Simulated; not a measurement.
# Mg3Ta3Ga3, a composed functional: a self-consistent calculation at fixed positions

Program: an electronic-structure code (development build), plane waves with its own PAW datasets. The cell is a known structure type with other elements put in, then strained and with its atoms displaced. It was generated, and needn't be a real material.

## Input

Lengths are in Å, energies in eV and positions fractional. Keys for the starting density, mixing and convergence are left out.

```yaml
crystal:
  lattice:
    - [3.437194, 5.861574, -0.021805]
    - [-3.399554, 5.839842, -0.03184]
    - [0.006116, -0.018876, 4.169406]
  atoms:
    - { symbol: Mg, position: [0.223113, 0.760916, 0.503839] }
    - { symbol: Mg, position: [0.733644, 0.030441, 0.539657] }
    - { symbol: Mg, position: [0.047355, 0.267652, 0.555914] }
    - { symbol: Ta, position: [0.549529, 0.424077, 0.966263] }
    - { symbol: Ta, position: [0.473202, 0.932022, 0.931578] }
    - { symbol: Ta, position: [0.923364, 0.657592, 0.039306] }
    - { symbol: Ga, position: [0.723778, 0.59865, 0.520208] }
    - { symbol: Ga, position: [0.344937, 0.33759, 0.48968] }
    - { symbol: Ga, position: [0.019097, 0.011701, 0.929605] }
kpoints:
  mp_grid: { grid: [2, 2, 3], shift: [0, 0, 0] }
magnetization:
  spin_polarized: false
scf:
  occupations: { method: fermi_dirac }
hamiltonian:
  pseudopotentials: { kind: paw }
  xc:
    exchange: pbe
    correlation: pbe
    exx: { coeff: 0.197, omega: 0.147 }
basis:
  ecutwfc: 420
```

## Result

The hybrid ran on the mesh above. Its free energy and density were then corrected to a 3×3×4 mesh, by adding the change that a PBE run showed between the two meshes.

- Free energy: -46915.3184 eV per cell, -5212.8132 eV per atom (its zero depends on the PAW datasets)
- Valence electrons: 108
- k-points at the start of the run: 8
- Spin: not polarised

Electrons near each atom are the smooth valence density's integral over a sphere (radii in Å: Mg 1.40, Ta 1.40, Ga 1.40). The spheres may overlap, only waves up to 11 Å⁻¹ are summed, and the values aren't ionic charges.

| Atom | Electrons |
|---|---|
| Mg 1 | 9.24 |
| Mg 2 | 9.33 |
| Mg 3 | 9.40 |
| Ta 4 | 10.90 |
| Ta 5 | 11.00 |
| Ta 6 | 11.09 |
| Ga 7 | 12.45 |
| Ga 8 | 12.33 |
| Ga 9 | 12.26 |

Long-wave Fourier components of the smooth valence density, as its integral over the cell times exp(-iG·r), in electrons:

| h k l | d, Å | Re | Im |
|---|---|---|---|
| 1 0 0 | 5.920 | 0.96 | 4.41 |
| 0 1 0 | 5.886 | -1.18 | 2.83 |
| 1 1 0 | 5.850 | 0.00 | 0.51 |
| 0 0 1 | 4.169 | -9.76 | 13.7 |
| 1 -1 0 | 3.418 | 15.7 | -5.73 |
| 0 1 -1 | 3.414 | 7.86 | 1.07 |
| 1 0 -1 | 3.412 | 2.54 | 3.85 |
| 1 1 -1 | 3.410 | 1.39 | -6.30 |
| 1 0 1 | 3.405 | 0.05 | 4.61 |
| 2 1 0 | 3.397 | 8.35 | -14.3 |
| 0 1 1 | 3.391 | 13.4 | 16.0 |
| 1 1 1 | 3.381 | 12.1 | 1.26 |
| 1 2 0 | 3.378 | 13.6 | 1.17 |
| 2 0 0 | 2.960 | 3.73 | -0.75 |

This state isn't known to be the ground state.
